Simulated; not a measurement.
# CrFe, PBE with spin-orbit coupling: a self-consistent calculation at fixed positions

Program: an electronic-structure code (development build), plane waves with its own PAW datasets. The cell is a known structure type with other elements put in, at an estimated volume. It was generated, and needn't be a real material.

## Input

Lengths are in Å, energies in eV and positions fractional. Keys for the starting density, mixing and convergence are left out.

```yaml
crystal:
  lattice:
    - [2.63770449, 0.0, 0.0]
    - [0.0, 2.63770449, 0.0]
    - [0.0, 0.0, 3.73027746]
  atoms:
    - { symbol: Cr, position: [0.0, 0.0, 0.0], spin: 1.9, spin_axis: [0.0, 0.0, 1.0] }
    - { symbol: Fe, position: [0.5, 0.5, 0.5], spin: 2.53, spin_axis: [1.0, 0.0, 0.0] }
kpoints:
  mp_grid: { grid: [7, 7, 5], shift: [0.0, 0.0, 0.5] }
magnetization:
  noncollinear: true
  spin_orbit: true
scf:
  occupations: { method: fermi_dirac }
hamiltonian:
  pseudopotentials: { kind: paw_fr }
  xc: pbe
basis:
  ecutwfc: 420
```

## Result

The moments were held by a constraint that the input above leaves out: spin_locking {"lock_directions": true}.

- Free energy: -7857.9419 eV per cell, -3928.9709 eV per atom (its zero depends on the PAW datasets)
- Energy extrapolated to zero smearing: -7857.8930 eV per cell
- Valence electrons: 30
- k-points at the start of the run: 72
- Spin: spinor wavefunctions
- Total spin moment of the cell: about (1.2, 0.0, 0.0) μB

Electrons near each atom are the smooth valence density's integral over a sphere (radii in Å: Cr 1.40, Fe 1.40). The spheres may overlap, only waves up to 11 Å⁻¹ are summed, and the values aren't ionic charges. The spin moments are the program's own, under a smooth weight round each atom that overlaps its neighbours', so an atom can show some of a neighbour's spin and they needn't add up to the total.

| Atom | Electrons | Spin moment (x, y, z), μB |
|---|---|---|
| Cr 1 | 13.47 | 0.01, 0.00, 0.00 |
| Fe 2 | 15.79 | 1.19, 0.00, 0.00 |

Long-wave Fourier components of the smooth valence density, as the integral over the cell of the density times exp(-iG·r), in electrons:

| h k l | d, Å | Re | Im |
|---|---|---|---|
| 0 0 1 | 3.730 | -2.10 | 0.00 |
| 0 1 0 | 2.638 | -2.03 | 0.00 |
| 1 0 0 | 2.638 | -2.03 | 0.00 |
| 0 1 1 | 2.154 | 16.0 | 0.00 |
| 0 1 -1 | 2.154 | 16.0 | 0.00 |
| 1 0 1 | 2.154 | 16.0 | 0.00 |
| 1 0 -1 | 2.154 | 16.0 | 0.00 |
| 1 1 0 | 1.865 | 13.8 | 0.00 |
| 1 -1 0 | 1.865 | 13.8 | 0.00 |
| 0 0 2 | 1.865 | 13.8 | 0.00 |
| 1 1 1 | 1.668 | -1.60 | 0.00 |
| 1 1 -1 | 1.668 | -1.60 | 0.00 |
| 1 -1 1 | 1.668 | -1.60 | 0.00 |
| 1 -1 -1 | 1.668 | -1.60 | 0.00 |
